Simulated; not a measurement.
# NbTe6Li2, PBE: a self-consistent calculation at fixed positions

Program: an electronic-structure code (development build), plane waves with its own PAW datasets. The cell is a known structure type with other elements put in, at an estimated volume. It was generated, and needn't be a real material.

## Input

Lengths are in Å, energies in eV and positions fractional. Keys for the starting density, mixing and convergence are left out.

```yaml
crystal:
  lattice:
    - [3.275171, 5.672763, 0.0]
    - [-3.275171, 5.672763, 0.0]
    - [0.0, 0.0, 6.093453]
  atoms:
    - { symbol: Nb, position: [0.0, 0.0, 0.0] }
    - { symbol: Te, position: [0.329, 0.671, 0.259] }
    - { symbol: Te, position: [0.0, 0.329, 0.259] }
    - { symbol: Te, position: [0.671, 0.0, 0.259] }
    - { symbol: Te, position: [0.0, 0.671, 0.741] }
    - { symbol: Te, position: [0.671, 0.329, 0.741] }
    - { symbol: Te, position: [0.329, 0.0, 0.741] }
    - { symbol: Li, position: [0.3333, 0.3334, 0.5] }
    - { symbol: Li, position: [0.6667, 0.6666, 0.5] }
kpoints:
  mp_grid: { grid: [3, 3, 3], shift: [0.0, 0.0, 0.5] }
magnetization:
  spin_polarized: false
scf:
  occupations: { method: fermi_dirac }
  lower_state_search: "off"
hamiltonian:
  pseudopotentials: { kind: paw }
  xc: pbe
basis:
  ecutwfc: 420
```

## Result

- Free energy: -46842.6075 eV per cell, -5204.7342 eV per atom (its zero depends on the PAW datasets)
- Energy extrapolated to zero smearing: -46842.4540 eV per cell
- Valence electrons: 115
- k-points at the start of the run: 10
- Spin: not polarised

Electrons near each atom are the smooth valence density's integral over a sphere (radii in Å: Nb 1.40, Te 1.40, Li 1.40). The spheres may overlap, only waves up to 11 Å⁻¹ are summed, and the values aren't ionic charges.

| Atom | Electrons |
|---|---|
| Nb 1 | 11.52 |
| Te 2 | 14.09 |
| Te 3 | 14.09 |
| Te 4 | 14.08 |
| Te 5 | 14.09 |
| Te 6 | 14.09 |
| Te 7 | 14.08 |
| Li 8 | 3.18 |
| Li 9 | 3.18 |

Long-wave Fourier components of the smooth valence density, as its integral over the cell times exp(-iG·r), in electrons:

| h k l | d, Å | Re | Im |
|---|---|---|---|
| 0 0 1 | 6.093 | 1.07 | 0.00 |
| 1 1 0 | 5.673 | 9.34 | 0.00 |
| 1 0 0 | 5.673 | 9.34 | 0.00 |
| 0 1 0 | 5.673 | 9.33 | 0.00 |
| 1 1 1 | 4.152 | 11.1 | 0.00 |
| 1 1 -1 | 4.152 | 11.1 | 0.00 |
| 1 0 1 | 4.152 | 11.1 | 0.00 |
| 1 0 -1 | 4.152 | 11.1 | 0.00 |
| 0 1 1 | 4.152 | 11.1 | 0.00 |
| 0 1 -1 | 4.152 | 11.1 | 0.00 |
| 2 1 0 | 3.275 | -18.8 | 0.00 |
| 1 2 0 | 3.275 | -18.8 | 0.00 |
| 1 -1 0 | 3.275 | -18.8 | 0.00 |
| 0 0 2 | 3.047 | -46.0 | 0.00 |

This state isn't known to be the ground state.
